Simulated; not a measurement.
# Te3Se3Pr2, PBE: a self-consistent calculation at fixed positions

Program: an electronic-structure code (development build), plane waves with its own PAW datasets. The cell is a crystal's, with a point defect. It was generated, and needn't be a real material.

## Input

Lengths are in Å, energies in eV and positions fractional. Keys for the starting density, mixing and convergence are left out.

```yaml
crystal:
  lattice:
    - [3.95354, -0.043347, -0.130192]
    - [2.104237, -11.695192, 0.015161]
    - [0.130161, 0.027286, -4.274157]
  atoms:
    - { symbol: Te, position: [0.590128, 0.859723, 0.773933] }
    - { symbol: Te, position: [0.417177, 0.165907, 0.277155] }
    - { symbol: Te, position: [0.939774, 0.153556, 0.719555] }
    - { symbol: Se, position: [0.066704, 0.837027, 0.250943] }
    - { symbol: Pr, position: [0.193809, 0.642146, 0.710915] }
    - { symbol: Pr, position: [0.752412, 0.34657, 0.195575] }
    - { symbol: Se, position: [0.263488, 0.399738, 0.752485] }
    - { symbol: Se, position: [0.646597, 0.608572, 0.292642] }
kpoints:
  mp_grid: { grid: [5, 2, 4], shift: [0.0, 0.0, 0.0] }
magnetization:
  spin_polarized: false
scf:
  occupations: { method: fermi_dirac }
  lower_state_search: "off"
hamiltonian:
  pseudopotentials: { kind: paw }
  xc: pbe
basis:
  ecutwfc: 420
```

## Result

- Free energy: -51221.5300 eV per cell, -6402.6913 eV per atom (its zero depends on the PAW datasets)
- Energy extrapolated to zero smearing: -51221.1498 eV per cell
- Valence electrons: 122
- k-points at the start of the run: 22
- Spin: not polarised

Electrons near each atom are the smooth valence density's integral over a sphere (radii in Å: Te 1.40, Se 1.40, Pr 1.40). The spheres may overlap, only waves up to 11 Å⁻¹ are summed, and the values aren't ionic charges.

| Atom | Electrons |
|---|---|
| Te 1 | 14.05 |
| Te 2 | 14.36 |
| Te 3 | 14.27 |
| Se 4 | 14.95 |
| Pr 5 | 10.62 |
| Pr 6 | 10.63 |
| Se 7 | 15.20 |
| Se 8 | 15.28 |

Long-wave Fourier components of the smooth valence density, as its integral over the cell times exp(-iG·r), in electrons:

| h k l | d, Å | Re | Im |
|---|---|---|---|
| 0 1 0 | 11.671 | -4.88 | -0.62 |
| 0 2 0 | 5.835 | -18.9 | 0.68 |
| 0 0 1 | 4.267 | -5.10 | -0.56 |
| 0 1 -1 | 4.026 | -3.74 | -1.27 |
| 0 1 1 | 3.989 | 5.80 | -1.17 |
| 1 1 0 | 3.906 | 2.37 | 3.27 |
| 0 3 0 | 3.890 | -20.7 | 4.14 |
| 1 0 0 | 3.877 | -3.43 | -2.50 |
| 1 2 0 | 3.552 | 1.18 | 3.15 |
| 1 -1 0 | 3.488 | 9.86 | 3.02 |
| 0 2 -1 | 3.468 | 9.54 | 4.89 |
| 0 2 1 | 3.421 | -9.07 | 18.8 |
| 1 3 0 | 3.048 | -20.7 | -6.73 |
| 1 -2 0 | 2.981 | -10.9 | -4.10 |

This state isn't known to be the ground state.
